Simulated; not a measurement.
# F4Re2, r2SCANh: a self-consistent calculation at fixed positions

Program: an electronic-structure code (development build), plane waves with its own PAW datasets. The cell is a known structure type with other elements put in, at an estimated volume. It was generated, and needn't be a real material.

## Input

Lengths are in Å, energies in eV and positions fractional. Keys for the starting density, mixing and convergence are left out.

```yaml
crystal:
  lattice:
    - [4.57075069, 0.0, 0.0]
    - [0.0, 4.57075069, 0.0]
    - [0.0, 0.0, 3.02045175]
  atoms:
    - { symbol: F, position: [0.3018, 0.3018, 0.0], spin: 0.0 }
    - { symbol: F, position: [0.1982, 0.8018, 0.5], spin: 0.0 }
    - { symbol: F, position: [0.6982, 0.6982, 0.0], spin: 0.0 }
    - { symbol: F, position: [0.8018, 0.1982, 0.5], spin: 0.0 }
    - { symbol: Re, position: [0.0, 0.0, 0.0], spin: 2.0 }
    - { symbol: Re, position: [0.5, 0.5, 0.5], spin: 2.0 }
kpoints:
  mp_grid: { grid: [2, 2, 4], shift: [0, 0, 0] }
magnetization:
  spin_polarized: true
scf:
  occupations: { method: fermi_dirac }
  lower_state_search: full
hamiltonian:
  pseudopotentials: { kind: paw }
  xc: r2scanh
basis:
  ecutwfc: 500
```

## Result

The hybrid ran on the mesh above. Its free energy and density were then corrected to a 4×4×6 mesh, by adding the change that an r2SCAN run showed between the two meshes.

- Free energy: -24986.1212 eV per cell, -4164.3535 eV per atom (its zero depends on the PAW datasets)
- Valence electrons: 58
- Spin: collinear
- Total spin moment of the cell: about 0.0 μB

Electrons near each atom are the smooth valence density's integral over a sphere (radii in Å: F 0.96, Re 1.40). The spheres may overlap, only waves up to 11 Å⁻¹ are summed, and the values aren't ionic charges. The spin moments are the program's own, from other spheres that don't overlap.

| Atom | Electrons | Spin moment, μB |
|---|---|---|
| F 1 | 6.96 | -0.01 |
| F 2 | 6.96 | 0.01 |
| F 3 | 6.96 | -0.01 |
| F 4 | 6.96 | 0.01 |
| Re 5 | 14.57 | -0.46 |
| Re 6 | 14.57 | 0.46 |

Long-wave Fourier components of the smooth valence density, as its integral over the cell times exp(-iG·r), in electrons:

| h k l | d, Å | Re | Im |
|---|---|---|---|
| 1 1 0 | 3.232 | 20.2 | 0.00 |
| 1 -1 0 | 3.232 | 20.2 | 0.00 |
| 0 1 1 | 2.520 | 7.32 | 0.00 |
| 0 1 -1 | 2.520 | 7.32 | 0.00 |
| 1 0 1 | 2.520 | 7.45 | 0.00 |
| 1 0 -1 | 2.520 | 7.45 | 0.00 |
| 0 2 0 | 2.285 | -2.62 | 0.00 |
| 2 0 0 | 2.285 | -2.44 | 0.00 |
| 1 1 1 | 2.207 | -15.6 | 0.00 |
| 1 1 -1 | 2.207 | -15.6 | 0.00 |
| 1 -1 1 | 2.207 | 15.6 | 0.00 |
| 1 -1 -1 | 2.207 | 15.6 | 0.00 |
| 1 2 0 | 2.044 | 9.25 | 0.00 |
| 1 -2 0 | 2.044 | -9.25 | 0.00 |

This state isn't known to be the ground state.
